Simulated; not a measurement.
# O6Ba2MoFe, PBE: a self-consistent calculation at fixed positions

Program: an electronic-structure code (development build), plane waves with its own PAW datasets. The cell is a known structure type with other elements put in, then strained and with its atoms displaced. It was generated, and needn't be a real material.

## Input

Lengths are in Å, energies in eV and positions fractional. Keys for the starting density, mixing and convergence are left out.

```yaml
crystal:
  lattice:
    - [-9.8e-05, 3.964806, 3.981546]
    - [4.078396, -0.098084, 4.079532]
    - [3.985791, 3.970186, -0.005479]
  atoms:
    - { symbol: O, position: [0.732277, 0.260551, 0.276044] }
    - { symbol: O, position: [0.265431, 0.739677, 0.265485] }
    - { symbol: O, position: [0.267888, 0.72863, 0.739274] }
    - { symbol: O, position: [0.733313, 0.272468, 0.731856] }
    - { symbol: O, position: [0.268531, 0.255544, 0.735038] }
    - { symbol: O, position: [0.740406, 0.742993, 0.256426] }
    - { symbol: Ba, position: [0.246168, 0.25454, 0.258317] }
    - { symbol: Ba, position: [0.746303, 0.751488, 0.744253] }
    - { symbol: Mo, position: [0.48845, 0.504846, 0.506835] }
    - { symbol: Fe, position: [0.007583, 0.002954, 0.995154] }
kpoints:
  mp_grid: { grid: [4, 4, 4], shift: [0.0, 0.0, 0.5] }
magnetization:
  spin_polarized: false
scf:
  occupations: { method: fermi_dirac }
  lower_state_search: "off"
hamiltonian:
  pseudopotentials: { kind: paw }
  xc: pbe
basis:
  ecutwfc: 420
```

## Result

- Free energy: -24746.6652 eV per cell, -2474.6665 eV per atom (its zero depends on the PAW datasets)
- Energy extrapolated to zero smearing: -24746.6310 eV per cell
- Valence electrons: 86
- k-points at the start of the run: 32
- Spin: not polarised

Electrons near each atom are the smooth valence density's integral over a sphere (radii in Å: O 0.95, Ba 1.40, Mo 1.40, Fe 1.40). The spheres may overlap, only waves up to 11 Å⁻¹ are summed, and the values aren't ionic charges.

| Atom | Electrons |
|---|---|
| O 1 | 5.71 |
| O 2 | 5.74 |
| O 3 | 5.75 |
| O 4 | 5.72 |
| O 5 | 5.73 |
| O 6 | 5.69 |
| Ba 7 | 7.42 |
| Ba 8 | 7.42 |
| Mo 9 | 14.08 |
| Fe 10 | 15.56 |

Long-wave Fourier components of the smooth valence density, as its integral over the cell times exp(-iG·r), in electrons:

| h k l | d, Å | Re | Im |
|---|---|---|---|
| 0 1 0 | 4.761 | 0.41 | 0.05 |
| 0 0 1 | 4.618 | -0.43 | 0.84 |
| 1 0 0 | 4.610 | -0.01 | -1.29 |
| 1 1 1 | 4.609 | 0.97 | -0.42 |
| 1 1 0 | 4.032 | 22.2 | -0.27 |
| 0 1 1 | 4.031 | 22.5 | -0.10 |
| 1 0 1 | 4.015 | 22.5 | -0.75 |
| 1 2 1 | 2.883 | 16.0 | -1.77 |
| 0 1 -1 | 2.881 | 16.1 | 0.79 |
| 1 -1 0 | 2.877 | 16.2 | 0.34 |
| 1 0 -1 | 2.819 | 15.7 | 0.18 |
| 1 1 2 | 2.813 | 15.8 | 0.50 |
| 2 1 1 | 2.809 | 15.5 | -0.02 |
| 1 2 0 | 2.468 | 3.89 | -0.95 |

This state isn't known to be the ground state.
